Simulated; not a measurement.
# W2Br6, PBE: a self-consistent calculation at fixed positions

Program: an electronic-structure code (development build), plane waves with its own PAW datasets. The cell is a known structure type with other elements put in, then strained and with its atoms displaced. It was generated, and needn't be a real material.

## Input

Lengths are in Å, energies in eV and positions fractional. Keys for the starting density, mixing and convergence are left out.

```yaml
crystal:
  lattice:
    - [7.545774, -0.018054, 0.071299]
    - [-0.018054, 7.566174, 0.050065]
    - [0.052902, 0.037147, 5.647089]
  atoms:
    - { symbol: W, position: [0.25315, 0.241861, 0.918776] }
    - { symbol: W, position: [0.739576, 0.752785, 0.064494] }
    - { symbol: Br, position: [0.989117, 0.994828, 0.983332] }
    - { symbol: Br, position: [0.499987, 0.999681, 0.97183] }
    - { symbol: Br, position: [0.483363, 0.507899, 0.96535] }
    - { symbol: Br, position: [0.994686, 0.503684, 0.011797] }
    - { symbol: Br, position: [0.251912, 0.230586, 0.491535] }
    - { symbol: Br, position: [0.726108, 0.759895, 0.503082] }
kpoints:
  mp_grid: { grid: [3, 3, 3], shift: [0.0, 0.5, 0.5] }
magnetization:
  spin_polarized: false
scf:
  occupations: { method: fermi_dirac }
  lower_state_search: "off"
hamiltonian:
  pseudopotentials: { kind: paw }
  xc: pbe
basis:
  ecutwfc: 420
```

## Result

- Free energy: -37466.3537 eV per cell, -4683.2942 eV per atom (its zero depends on the PAW datasets)
- Energy extrapolated to zero smearing: -37466.1278 eV per cell
- Valence electrons: 70
- k-points at the start of the run: 14
- Spin: not polarised

Electrons near each atom are the smooth valence density's integral over a sphere (radii in Å: W 1.40, Br 1.40). The spheres may overlap, only waves up to 11 Å⁻¹ are summed, and the values aren't ionic charges.

| Atom | Electrons |
|---|---|
| W 1 | 12.05 |
| W 2 | 12.03 |
| Br 3 | 6.05 |
| Br 4 | 6.08 |
| Br 5 | 6.05 |
| Br 6 | 6.03 |
| Br 7 | 6.10 |
| Br 8 | 6.07 |

Long-wave Fourier components of the smooth valence density, as its integral over the cell times exp(-iG·r), in electrons:

| h k l | d, Å | Re | Im |
|---|---|---|---|
| 0 1 0 | 7.566 | 1.94 | 0.71 |
| 1 0 0 | 7.545 | -1.98 | -0.09 |
| 0 0 1 | 5.646 | 30.6 | 3.17 |
| 1 -1 0 | 5.356 | 32.0 | 1.23 |
| 1 1 0 | 5.329 | -32.2 | -1.13 |
| 1 0 1 | 4.562 | 8.94 | -1.07 |
| 0 1 1 | 4.554 | 8.40 | 1.76 |
| 0 1 -1 | 4.496 | -8.81 | 0.13 |
| 1 0 -1 | 4.480 | -8.55 | 2.03 |
| 1 1 1 | 3.920 | -8.37 | 0.92 |
| 1 -1 1 | 3.893 | 8.52 | 1.95 |
| 1 -1 -1 | 3.878 | 7.64 | -1.29 |
| 1 1 -1 | 3.832 | -8.01 | 0.59 |
| 0 2 0 | 3.783 | -9.70 | -1.36 |

This state isn't known to be the ground state.
